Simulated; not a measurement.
# SrF2, PBE: a self-consistent calculation at fixed positions

Program: an electronic-structure code (development build), plane waves with its own PAW datasets. The cell is a known structure type with other elements put in, at an estimated volume. It was generated, and needn't be a real material.

## Input

Lengths are in Å, energies in eV and positions fractional. Keys for the starting density, mixing and convergence are left out.

```yaml
crystal:
  lattice:
    - [0.0, 3.025585, 3.025585]
    - [3.025585, 0.0, 3.025585]
    - [3.025585, 3.025585, 0.0]
  atoms:
    - { symbol: Sr, position: [0.0, 0.0, 0.0] }
    - { symbol: F, position: [0.25, 0.25, 0.25] }
    - { symbol: F, position: [0.75, 0.75, 0.75] }
kpoints:
  mp_grid: { grid: [5, 5, 5], shift: [0.0, 0.0, 0.0] }
magnetization:
  spin_polarized: false
scf:
  occupations: { method: fermi_dirac }
  lower_state_search: "off"
hamiltonian:
  pseudopotentials: { kind: paw }
  xc: pbe
basis:
  ecutwfc: 420
```

## Result

- Free energy: -5167.1139 eV per cell, -1722.3713 eV per atom (its zero depends on the PAW datasets)
- Energy extrapolated to zero smearing: -5167.1139 eV per cell
- Valence electrons: 24
- k-points at the start of the run: 10
- Spin: not polarised

Electrons near each atom are the smooth valence density's integral over a sphere (radii in Å: Sr 1.40, F 0.96). The spheres may overlap, only waves up to 11 Å⁻¹ are summed, and the values aren't ionic charges.

| Atom | Electrons |
|---|---|
| Sr 1 | 7.97 |
| F 2 | 6.69 |
| F 3 | 6.69 |

Long-wave Fourier components of the smooth valence density, as its integral over the cell times exp(-iG·r), in electrons:

| h k l | d, Å | Re | Im |
|---|---|---|---|
| 0 1 0 | 3.494 | 5.49 | 0.00 |
| 1 0 0 | 3.494 | 5.49 | 0.00 |
| 0 0 1 | 3.494 | 5.49 | 0.00 |
| 1 1 1 | 3.494 | 5.49 | 0.00 |
| 0 1 1 | 3.026 | -6.49 | 0.00 |
| 1 0 1 | 3.026 | -6.49 | 0.00 |
| 1 1 0 | 3.026 | -6.49 | 0.00 |
| 0 1 -1 | 2.139 | 11.3 | 0.00 |
| 1 0 -1 | 2.139 | 11.3 | 0.00 |
| 1 1 2 | 2.139 | 11.3 | 0.00 |
| 1 2 1 | 2.139 | 11.3 | 0.00 |
| 1 -1 0 | 2.139 | 11.3 | 0.00 |
| 2 1 1 | 2.139 | 11.3 | 0.00 |
| 0 2 1 | 1.825 | 1.80 | 0.00 |

This state isn't known to be the ground state.
